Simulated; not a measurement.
# V2Cs2Co6, PBE: a self-consistent calculation at fixed positions

Program: an electronic-structure code (development build), plane waves with its own PAW datasets. The cell is a known structure type with other elements put in, at an estimated volume. It was generated, and needn't be a real material.

## Input

Lengths are in Å, energies in eV and positions fractional. Keys for the starting density, mixing and convergence are left out.

```yaml
crystal:
  lattice:
    - [3.196725, 5.536889, 0.0]
    - [-3.196725, 5.536889, 0.0]
    - [0.0, 0.0, 5.337729]
  atoms:
    - { symbol: V, position: [0.0, 0.0, 0.0] }
    - { symbol: V, position: [0.0, 0.0, 0.5] }
    - { symbol: Cs, position: [0.3333, 0.3334, 0.75] }
    - { symbol: Cs, position: [0.6666, 0.6667, 0.25] }
    - { symbol: Co, position: [0.16, 0.16, 0.25] }
    - { symbol: Co, position: [0.84, 0.32, 0.75] }
    - { symbol: Co, position: [0.68, 0.16, 0.25] }
    - { symbol: Co, position: [0.84, 0.84, 0.75] }
    - { symbol: Co, position: [0.16, 0.68, 0.25] }
    - { symbol: Co, position: [0.32, 0.84, 0.75] }
kpoints:
  mp_grid: { grid: [3, 3, 4], shift: [0.0, 0.0, 0.5] }
magnetization:
  spin_polarized: false
scf:
  occupations: { method: fermi_dirac }
  lower_state_search: "off"
hamiltonian:
  pseudopotentials: { kind: paw }
  xc: pbe
basis:
  ecutwfc: 420
```

## Result

- Free energy: -47911.1468 eV per cell, -4791.1147 eV per atom (its zero depends on the PAW datasets)
- Energy extrapolated to zero smearing: -47910.9636 eV per cell
- Valence electrons: 146
- k-points at the start of the run: 8
- Spin: not polarised

Electrons near each atom are the smooth valence density's integral over a sphere (radii in Å: V 1.40, Cs 1.40, Co 1.39). The spheres may overlap, only waves up to 11 Å⁻¹ are summed, and the values aren't ionic charges.

| Atom | Electrons |
|---|---|
| V 1 | 13.15 |
| V 2 | 13.15 |
| Cs 3 | 6.78 |
| Cs 4 | 6.78 |
| Co 5 | 16.61 |
| Co 6 | 16.62 |
| Co 7 | 16.62 |
| Co 8 | 16.61 |
| Co 9 | 16.62 |
| Co 10 | 16.62 |

Long-wave Fourier components of the smooth valence density, as its integral over the cell times exp(-iG·r), in electrons:

| h k l | d, Å | Re | Im |
|---|---|---|---|
| 0 1 0 | 5.537 | 36.1 | 0.00 |
| 1 0 0 | 5.537 | 36.1 | 0.00 |
| 1 1 0 | 5.537 | 36.2 | 0.00 |
| 0 1 1 | 3.843 | -14.1 | 0.00 |
| 0 1 -1 | 3.843 | 14.1 | 0.00 |
| 1 0 1 | 3.843 | -14.1 | 0.00 |
| 1 0 -1 | 3.843 | 14.1 | 0.00 |
| 1 1 1 | 3.843 | 14.1 | 0.00 |
| 1 1 -1 | 3.843 | -14.1 | 0.00 |
| 1 -1 0 | 3.197 | -1.47 | 0.00 |
| 1 2 0 | 3.197 | -1.47 | 0.00 |
| 2 1 0 | 3.197 | -1.47 | 0.00 |
| 0 2 0 | 2.768 | -22.7 | 0.00 |
| 2 0 0 | 2.768 | -22.7 | 0.00 |

This state isn't known to be the ground state.
